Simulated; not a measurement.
# ClLuO4Bi2, r2SCAN: a self-consistent calculation at fixed positions

Program: an electronic-structure code (development build), plane waves with its own PAW datasets. The cell is a known structure type with other elements put in, at an estimated volume, with no exact symmetry. It was generated, and needn't be a real material.

## Input

Lengths are in Å, energies in eV and positions fractional. Keys for the starting density, mixing and convergence are left out.

```yaml
crystal:
  lattice:
    - [3.93106974, 0.00691697, 0.00283293]
    - [0.00691697, 3.95778993, 0.00087183]
    - [0.00656096, 0.00201977, 9.13053608]
  atoms:
    - { symbol: Cl, position: [0.005289, 0.937079, 0.487842] }
    - { symbol: Lu, position: [0.016239, 0.997164, 0.013488] }
    - { symbol: O, position: [0.497036, 0.015202, 0.852453] }
    - { symbol: O, position: [0.091398, 0.516866, 0.862156] }
    - { symbol: O, position: [0.576587, 0.974712, 0.146659] }
    - { symbol: O, position: [0.992866, 0.502367, 0.14292] }
    - { symbol: Bi, position: [0.536701, 0.540266, 0.732287] }
    - { symbol: Bi, position: [0.473257, 0.47113, 0.284908] }
kpoints:
  mp_grid: { grid: [5, 5, 2], shift: [0.0, 0.0, 0.5] }
magnetization:
  spin_polarized: false
scf:
  occupations: { method: gaussian, width: 0.0109 }
  lower_state_search: "off"
hamiltonian:
  pseudopotentials: { kind: paw }
  xc: r2scan
basis:
  ecutwfc: 500
```

## Result

- Free energy: -42929.5245 eV per cell, -5366.1906 eV per atom (its zero depends on the PAW datasets)
- Energy extrapolated to zero smearing: -42929.5245 eV per cell
- Valence electrons: 86
- k-points at the start of the run: 25
- Spin: not polarised

Electrons near each atom are the smooth valence density's integral over a sphere (radii in Å: Cl 1.28, Lu 1.40, O 0.95, Bi 1.40). The spheres may overlap, only waves up to 11 Å⁻¹ are summed, and the values aren't ionic charges.

| Atom | Electrons |
|---|---|
| Cl 1 | 6.19 |
| Lu 2 | 22.91 |
| O 3 | 5.68 |
| O 4 | 5.69 |
| O 5 | 5.69 |
| O 6 | 5.68 |
| Bi 7 | 12.69 |
| Bi 8 | 12.52 |

Long-wave Fourier components of the smooth valence density, as its integral over the cell times exp(-iG·r), in electrons:

| h k l | d, Å | Re | Im |
|---|---|---|---|
| 0 0 1 | 9.130 | 27.1 | -2.32 |
| 0 0 2 | 4.565 | 0.18 | -0.43 |
| 0 1 0 | 3.958 | 4.74 | 3.83 |
| 1 0 0 | 3.931 | 4.76 | -1.80 |
| 0 1 1 | 3.632 | 14.4 | -2.47 |
| 0 1 -1 | 3.631 | 20.6 | 1.10 |
| 1 0 1 | 3.612 | 18.0 | -5.18 |
| 1 0 -1 | 3.609 | 17.1 | 1.16 |
| 0 0 3 | 3.043 | 4.19 | -6.12 |
| 0 1 2 | 2.991 | 35.3 | -3.09 |
| 0 1 -2 | 2.990 | 32.1 | 4.82 |
| 1 0 2 | 2.981 | 40.7 | -7.68 |
| 1 0 -2 | 2.977 | 29.8 | 2.35 |
| 1 1 0 | 2.794 | 16.5 | 3.15 |

This state isn't known to be the ground state.
